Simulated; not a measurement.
# Ag2InSc, r2SCANh: a self-consistent calculation at fixed positions

Program: an electronic-structure code (development build), plane waves with its own PAW datasets. The cell is a known structure type with other elements put in, then strained and with its atoms displaced. It was generated, and needn't be a real material.

## Input

Lengths are in Å, energies in eV and positions fractional. Keys for the starting density, mixing and convergence are left out.

```yaml
crystal:
  lattice:
    - [0.047119, 3.416357, 3.360381]
    - [3.311038, 0.00761, 3.39989]
    - [3.287963, 3.432791, 0.030685]
  atoms:
    - { symbol: Ag, position: [0.29904, 0.212491, 0.261135] }
    - { symbol: Ag, position: [0.767932, 0.748747, 0.745968] }
    - { symbol: In, position: [0.048819, 0.999656, 0.933292] }
    - { symbol: Sc, position: [0.461723, 0.573851, 0.447911] }
kpoints:
  mp_grid: { grid: [3, 3, 3], shift: [0, 0, 0] }
magnetization:
  spin_polarized: false
scf:
  occupations: { method: fermi_dirac }
hamiltonian:
  pseudopotentials: { kind: paw }
  xc: r2scanh
basis:
  ecutwfc: 500
```

## Result

The hybrid ran on the mesh above. Its free energy and density were then corrected to a 5×5×5 mesh, by adding the change that an r2SCAN run showed between the two meshes.

- Free energy: -22959.9129 eV per cell, -5739.9782 eV per atom (its zero depends on the PAW datasets)
- Valence electrons: 62
- k-points at the start of the run: 14
- Spin: not polarised

Electrons near each atom are the smooth valence density's integral over a sphere (radii in Å: Ag 1.40, In 1.40, Sc 1.40). The spheres may overlap, only waves up to 11 Å⁻¹ are summed, and the values aren't ionic charges.

| Atom | Electrons |
|---|---|
| Ag 1 | 18.29 |
| Ag 2 | 18.25 |
| In 3 | 11.63 |
| Sc 4 | 9.57 |

Long-wave Fourier components of the smooth valence density, as the integral over the cell of the density times exp(-iG·r), in electrons:

| h k l | d, Å | Re | Im |
|---|---|---|---|
| 1 1 1 | 3.905 | 2.53 | 0.15 |
| 0 1 0 | 3.892 | 5.79 | 3.87 |
| 0 0 1 | 3.855 | -0.16 | 1.33 |
| 1 0 0 | 3.830 | -1.37 | -3.98 |
| 1 0 1 | 3.421 | -12.3 | 11.1 |
| 1 1 0 | 3.364 | -12.6 | -1.62 |
| 0 1 1 | 3.275 | -12.6 | -0.27 |
| 0 1 -1 | 2.402 | 29.3 | -3.03 |
| 2 1 1 | 2.395 | 30.0 | -5.94 |
| 1 1 2 | 2.374 | 29.8 | 2.34 |
| 1 2 1 | 2.372 | 30.9 | -0.82 |
| 1 -1 0 | 2.357 | 28.1 | -5.09 |
| 1 0 -1 | 2.322 | 28.8 | -7.97 |
| 2 1 2 | 2.058 | -1.42 | -0.53 |

This state isn't known to be the ground state.
